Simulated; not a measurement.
# BrFe2, PBE: a self-consistent calculation at fixed positions

Program: an electronic-structure code (development build), plane waves with its own PAW datasets. The cell is a known structure type with other elements put in, then strained and with its atoms displaced. It was generated, and needn't be a real material.

## Input

Lengths are in Å, energies in eV and positions fractional. Keys for the starting density, mixing and convergence are left out.

```yaml
crystal:
  lattice:
    - [2.076212, 3.44305, -0.079104]
    - [-2.130096, 3.47416, -0.065919]
    - [-0.012823, -0.081427, 4.031454]
  atoms:
    - { symbol: Br, position: [0.978894, 0.004374, 0.008007] }
    - { symbol: Fe, position: [0.285825, 0.361644, 0.516687] }
    - { symbol: Fe, position: [0.680537, 0.674564, 0.504074] }
kpoints:
  mp_grid: { grid: [5, 5, 5], shift: [0.5, 0.5, 0.0] }
magnetization:
  spin_polarized: false
scf:
  occupations: { method: fermi_dirac }
  lower_state_search: "off"
hamiltonian:
  pseudopotentials: { kind: paw }
  xc: pbe
basis:
  ecutwfc: 420
```

## Result

- Free energy: -11739.7861 eV per cell, -3913.2620 eV per atom (its zero depends on the PAW datasets)
- Energy extrapolated to zero smearing: -11739.6508 eV per cell
- Valence electrons: 39
- k-points at the start of the run: 63
- Spin: not polarised

Electrons near each atom are the smooth valence density's integral over a sphere (radii in Å: Br 1.40, Fe 1.40). The spheres may overlap, only waves up to 11 Å⁻¹ are summed, and the values aren't ionic charges.

| Atom | Electrons |
|---|---|
| Br 1 | 5.92 |
| Fe 2 | 15.46 |
| Fe 3 | 15.46 |

Long-wave Fourier components of the smooth valence density, as its integral over the cell times exp(-iG·r), in electrons:

| h k l | d, Å | Re | Im |
|---|---|---|---|
| 0 0 1 | 4.029 | -21.9 | 1.49 |
| 0 1 0 | 3.618 | -10.1 | 1.48 |
| 1 0 0 | 3.569 | -4.39 | -0.37 |
| 1 1 0 | 3.456 | -11.4 | 0.49 |
| 0 1 -1 | 2.713 | 13.5 | -0.49 |
| 1 0 -1 | 2.708 | 8.27 | 1.45 |
| 1 1 -1 | 2.678 | 15.7 | 1.11 |
| 0 1 1 | 2.671 | 14.5 | -2.40 |
| 1 0 1 | 2.636 | 9.70 | 0.48 |
| 1 1 1 | 2.571 | 13.9 | -0.77 |
| 1 -1 0 | 2.103 | 17.5 | 3.85 |
| 1 2 0 | 2.034 | 17.7 | -2.01 |
| 0 0 2 | 2.014 | 17.8 | -2.31 |
| 2 1 0 | 2.008 | 16.6 | 1.73 |

This state isn't known to be the ground state.
